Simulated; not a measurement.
# Zn13Ni, PBE: a self-consistent calculation at fixed positions

Program: an electronic-structure code (development build), plane waves with its own PAW datasets. The cell is a known structure type with other elements put in, then strained and with its atoms displaced. It was generated, and needn't be a real material.

## Input

Lengths are in Å, energies in eV and positions fractional. Keys for the starting density, mixing and convergence are left out.

```yaml
crystal:
  lattice:
    - [3.587754, 3.52939, 4.121337]
    - [3.795949, -3.804176, 4.192674]
    - [2.946352, -0.046114, -4.004676]
  atoms:
    - { symbol: Zn, position: [0.995458, 0.003549, 0.000526] }
    - { symbol: Ni, position: [0.000903, 0.992465, 0.501388] }
    - { symbol: Zn, position: [0.617988, 0.614109, 0.933317] }
    - { symbol: Zn, position: [0.390653, 0.385058, 0.071948] }
    - { symbol: Zn, position: [0.211369, 0.221051, 0.3796] }
    - { symbol: Zn, position: [0.780929, 0.778322, 0.627591] }
    - { symbol: Zn, position: [0.363861, 0.785249, 0.324209] }
    - { symbol: Zn, position: [0.224174, 0.630025, 0.692469] }
    - { symbol: Zn, position: [0.6237, 0.218205, 0.679566] }
    - { symbol: Zn, position: [0.787607, 0.3686, 0.317561] }
    - { symbol: Zn, position: [0.361374, 0.995902, 0.809338] }
    - { symbol: Zn, position: [0.002723, 0.649583, 0.194778] }
    - { symbol: Zn, position: [0.643086, 0.007841, 0.200618] }
    - { symbol: Zn, position: [0.002751, 0.355656, 0.812988] }
kpoints:
  mp_grid: { grid: [3, 3, 4], shift: [0.5, 0.5, 0.5] }
magnetization:
  spin_polarized: false
scf:
  occupations: { method: fermi_dirac }
  lower_state_search: "off"
hamiltonian:
  pseudopotentials: { kind: paw }
  xc: pbe
basis:
  ecutwfc: 420
```

## Result

- Free energy: -48987.6873 eV per cell, -3499.1205 eV per atom (its zero depends on the PAW datasets)
- Energy extrapolated to zero smearing: -48987.6266 eV per cell
- Valence electrons: 174
- k-points at the start of the run: 18
- Spin: not polarised

Electrons near each atom are the smooth valence density's integral over a sphere (radii in Å: Zn 1.40, Ni 1.38). The spheres may overlap, only waves up to 11 Å⁻¹ are summed, and the values aren't ionic charges.

| Atom | Electrons |
|---|---|
| Zn 1 | 11.54 |
| Ni 2 | 17.92 |
| Zn 3 | 11.49 |
| Zn 4 | 11.50 |
| Zn 5 | 11.37 |
| Zn 6 | 11.36 |
| Zn 7 | 11.38 |
| Zn 8 | 11.37 |
| Zn 9 | 11.34 |
| Zn 10 | 11.39 |
| Zn 11 | 11.47 |
| Zn 12 | 11.47 |
| Zn 13 | 11.50 |
| Zn 14 | 11.45 |

Long-wave Fourier components of the smooth valence density, as its integral over the cell times exp(-iG·r), in electrons:

| h k l | d, Å | Re | Im |
|---|---|---|---|
| 0 1 0 | 6.236 | 13.5 | 0.36 |
| 1 0 0 | 5.921 | 13.2 | -0.14 |
| 1 1 0 | 5.431 | 9.22 | 0.87 |
| 0 0 1 | 4.861 | -4.31 | 0.09 |
| 1 1 -1 | 4.071 | -10.8 | 0.68 |
| 1 0 -1 | 4.041 | -15.0 | 1.61 |
| 0 1 -1 | 4.024 | -14.6 | -0.30 |
| 0 1 1 | 3.668 | -16.4 | -1.02 |
| 1 -1 0 | 3.662 | 6.02 | -0.56 |
| 1 0 1 | 3.526 | -13.7 | -0.74 |
| 1 2 0 | 3.320 | 6.96 | 2.06 |
| 1 1 1 | 3.295 | -4.75 | -1.09 |
| 2 1 0 | 3.176 | 6.27 | -1.76 |
| 0 2 0 | 3.118 | 4.17 | 0.97 |

This state isn't known to be the ground state.
